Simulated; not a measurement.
# Pb2Bi2Cl2O4, PBE: a self-consistent calculation at fixed positions

Program: an electronic-structure code (development build), plane waves with its own PAW datasets. The cell is strained, with displaced atoms. It was generated, and needn't be a real material.

## Input

Lengths are in Å, energies in eV and positions fractional. Keys for the starting density, mixing and convergence are left out.

```yaml
crystal:
  lattice:
    - [-5.695862, -0.00635, -0.002744]
    - [-0.006291, -5.636376, 0.00073]
    - [2.850961, 0.002362, 6.287202]
  atoms:
    - { symbol: Pb, position: [0.413217, 0.758341, 0.802422] }
    - { symbol: Pb, position: [0.594968, 0.256733, 0.235016] }
    - { symbol: Bi, position: [0.063174, 0.756247, 0.159612] }
    - { symbol: Bi, position: [0.88351, 0.291162, 0.795699] }
    - { symbol: Cl, position: [0.737921, 0.771062, 0.502257] }
    - { symbol: Cl, position: [0.276726, 0.255888, 0.497261] }
    - { symbol: O, position: [0.737212, 0.0166, 0.974648] }
    - { symbol: O, position: [0.201497, 0.510429, 0.958321] }
    - { symbol: O, position: [0.220093, 0.991052, 0.97357] }
    - { symbol: O, position: [0.748262, 0.500022, 0.97273] }
kpoints:
  mp_grid: { grid: [4, 3, 3], shift: [0.5, 0.5, 0.5] }
magnetization:
  spin_polarized: false
scf:
  occupations: { method: methfessel_paxton, width: 0.0598 }
  lower_state_search: "off"
hamiltonian:
  pseudopotentials: { kind: paw }
  xc: pbe
basis:
  ecutwfc: 420
```

## Result

- Free energy: -53036.3004 eV per cell, -5303.6300 eV per atom (its zero depends on the PAW datasets)
- Energy extrapolated to zero smearing: -53036.3004 eV per cell
- Valence electrons: 96
- k-points at the start of the run: 18
- Spin: not polarised

Electrons near each atom are the smooth valence density's integral over a sphere (radii in Å: Pb 1.40, Bi 1.40, Cl 1.28, O 0.95). The spheres may overlap, only waves up to 11 Å⁻¹ are summed, and the values aren't ionic charges.

| Atom | Electrons |
|---|---|
| Pb 1 | 11.99 |
| Pb 2 | 11.74 |
| Bi 3 | 12.67 |
| Bi 4 | 12.82 |
| Cl 5 | 6.17 |
| Cl 6 | 6.18 |
| O 7 | 5.61 |
| O 8 | 5.66 |
| O 9 | 5.58 |
| O 10 | 5.71 |

Long-wave Fourier components of the smooth valence density, as its integral over the cell times exp(-iG·r), in electrons:

| h k l | d, Å | Re | Im |
|---|---|---|---|
| 0 0 1 | 6.286 | 25.3 | 5.27 |
| 0 1 0 | 5.636 | -1.88 | 0.50 |
| 1 0 -1 | 5.190 | 7.26 | -0.99 |
| 1 0 0 | 5.186 | 1.75 | 4.00 |
| 0 1 1 | 4.197 | -1.64 | 2.52 |
| 0 1 -1 | 4.196 | 0.18 | 7.49 |
| 1 1 -1 | 3.822 | -15.5 | -0.37 |
| 1 1 0 | 3.821 | 9.40 | 0.65 |
| 1 -1 -1 | 3.814 | 10.7 | 3.03 |
| 1 -1 0 | 3.812 | -14.4 | -3.95 |
| 1 0 -2 | 3.377 | 5.90 | 2.06 |
| 1 0 1 | 3.374 | 6.64 | -0.87 |
| 0 0 2 | 3.143 | 0.45 | 7.13 |
| 1 1 -2 | 2.898 | -31.7 | 2.68 |

This state isn't known to be the ground state.
